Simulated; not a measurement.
# O4I2Bi2Ba2, PBE: a self-consistent calculation at fixed positions

Program: an electronic-structure code (development build), plane waves with its own PAW datasets. The cell is strained, with displaced atoms. It was generated, and needn't be a real material.

## Input

Lengths are in Å, energies in eV and positions fractional. Keys for the starting density, mixing and convergence are left out.

```yaml
crystal:
  lattice:
    - [6.109856, 0.029794, -0.065427]
    - [3.020395, -7.128165, -0.007455]
    - [0.062961, 0.020971, -5.919967]
  atoms:
    - { symbol: O, position: [0.273357, 0.952797, 0.006024] }
    - { symbol: O, position: [0.738216, 0.00648, 0.488559] }
    - { symbol: O, position: [0.785684, 0.007019, 0.046724] }
    - { symbol: O, position: [0.24434, 0.025314, 0.443929] }
    - { symbol: I, position: [0.755367, 0.505894, 0.734619] }
    - { symbol: I, position: [0.229807, 0.546665, 0.254471] }
    - { symbol: Bi, position: [0.049969, 0.895158, 0.756865] }
    - { symbol: Bi, position: [0.908515, 0.146329, 0.265675] }
    - { symbol: Ba, position: [0.403188, 0.19225, 0.726613] }
    - { symbol: Ba, position: [0.607462, 0.782077, 0.219381] }
kpoints:
  mp_grid: { grid: [3, 3, 3], shift: [0.5, 0.0, 0.5] }
magnetization:
  spin_polarized: false
scf:
  occupations: { method: fermi_dirac }
  lower_state_search: "off"
hamiltonian:
  pseudopotentials: { kind: paw }
  xc: pbe
basis:
  ecutwfc: 420
```

## Result

- Free energy: -53994.2867 eV per cell, -5399.4287 eV per atom (its zero depends on the PAW datasets)
- Energy extrapolated to zero smearing: -53994.2867 eV per cell
- Valence electrons: 108
- k-points at the start of the run: 14
- Spin: not polarised

Electrons near each atom are the smooth valence density's integral over a sphere (radii in Å: O 0.95, I 1.40, Bi 1.40, Ba 1.40). The spheres may overlap, only waves up to 11 Å⁻¹ are summed, and the values aren't ionic charges.

| Atom | Electrons |
|---|---|
| O 1 | 5.62 |
| O 2 | 5.64 |
| O 3 | 5.70 |
| O 4 | 5.59 |
| I 5 | 15.13 |
| I 6 | 15.14 |
| Bi 7 | 12.66 |
| Bi 8 | 12.88 |
| Ba 9 | 7.41 |
| Ba 10 | 7.45 |

Long-wave Fourier components of the smooth valence density, as the integral over the cell of the density times exp(-iG·r), in electrons:

| h k l | d, Å | Re | Im |
|---|---|---|---|
| 0 1 0 | 7.143 | 15.3 | 3.33 |
| 0 0 1 | 5.919 | -2.09 | -4.33 |
| 1 0 0 | 5.636 | 12.7 | 3.12 |
| 1 1 0 | 5.597 | 14.1 | -0.86 |
| 0 1 -1 | 4.573 | 2.08 | 6.85 |
| 0 1 1 | 4.542 | 0.31 | 3.75 |
| 1 0 1 | 4.128 | -10.5 | -1.65 |
| 1 1 1 | 4.101 | 13.9 | -3.93 |
| 1 0 -1 | 4.037 | 10.1 | -0.46 |
| 1 1 -1 | 4.033 | -9.32 | 2.96 |
| 1 -1 0 | 3.773 | 3.66 | 0.58 |
| 1 2 0 | 3.738 | 9.60 | 1.02 |
| 0 2 0 | 3.571 | 32.2 | -8.06 |
| 1 -1 1 | 3.209 | 41.7 | 7.93 |

This state isn't known to be the ground state.
